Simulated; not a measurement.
# Sb2Sr2Se2Ag2, HSE06: a self-consistent calculation at fixed positions

Program: an electronic-structure code (development build), plane waves with its own PAW datasets. The cell is a known structure type with other elements put in, at an estimated volume. It was generated, and needn't be a real material.

## Input

Lengths are in Å, energies in eV and positions fractional. Keys for the starting density, mixing and convergence are left out.

```yaml
crystal:
  lattice:
    - [4.4436, 0.0, 0.0]
    - [0.0, 4.4436, 0.0]
    - [0.0, 0.0, 9.67027]
  atoms:
    - { symbol: Sb, position: [0.25, 0.75, 0.5] }
    - { symbol: Sb, position: [0.75, 0.25, 0.5] }
    - { symbol: Sr, position: [0.25, 0.25, 0.1601] }
    - { symbol: Sr, position: [0.75, 0.75, 0.8399] }
    - { symbol: Se, position: [0.25, 0.25, 0.6708] }
    - { symbol: Se, position: [0.75, 0.75, 0.3292] }
    - { symbol: Ag, position: [0.25, 0.75, 0.0] }
    - { symbol: Ag, position: [0.75, 0.25, 0.0] }
kpoints:
  mp_grid: { grid: [3, 3, 1], shift: [0, 0, 0] }
magnetization:
  spin_polarized: false
scf:
  occupations: { method: fermi_dirac }
hamiltonian:
  pseudopotentials: { kind: paw }
  xc: hse06
basis:
  ecutwfc: 420
```

## Result

The hybrid ran on the mesh above. Its free energy and density were then corrected to a 4×4×2 mesh, by adding the change that a PBE run showed between the two meshes.

- Free energy: -46195.8927 eV per cell, -5774.4866 eV per atom (its zero depends on the PAW datasets)
- Valence electrons: 120
- k-points at the start of the run: 3
- Spin: not polarised

Electrons near each atom are the smooth valence density's integral over a sphere (radii in Å: Sb 1.40, Sr 1.40, Se 1.40, Ag 1.40). The spheres may overlap, only waves up to 11 Å⁻¹ are summed, and the values aren't ionic charges.

| Atom | Electrons |
|---|---|
| Sb 1 | 13.08 |
| Sb 2 | 13.08 |
| Sr 3 | 8.23 |
| Sr 4 | 8.23 |
| Se 5 | 15.08 |
| Se 6 | 15.08 |
| Ag 7 | 18.31 |
| Ag 8 | 18.31 |

Long-wave Fourier components of the smooth valence density, as its integral over the cell times exp(-iG·r), in electrons:

| h k l | d, Å | Re | Im |
|---|---|---|---|
| 0 0 1 | 9.670 | 3.36 | 0.00 |
| 0 0 2 | 4.835 | 35.1 | 0.00 |
| 0 1 1 | 4.038 | 12.0 | 0.00 |
| 0 1 -1 | 4.038 | -12.0 | 0.00 |
| 1 0 1 | 4.038 | 12.0 | 0.00 |
| 1 0 -1 | 4.038 | -12.0 | 0.00 |
| 0 1 2 | 3.272 | -28.4 | 0.00 |
| 0 1 -2 | 3.272 | 28.4 | 0.00 |
| 1 0 2 | 3.272 | -28.4 | 0.00 |
| 1 0 -2 | 3.272 | 28.4 | 0.00 |
| 0 0 3 | 3.223 | 20.6 | 0.00 |
| 1 1 0 | 3.142 | 12.3 | 0.00 |
| 1 -1 0 | 3.142 | -12.3 | 0.00 |
| 1 1 1 | 2.988 | 13.1 | 0.00 |

This state isn't known to be the ground state.
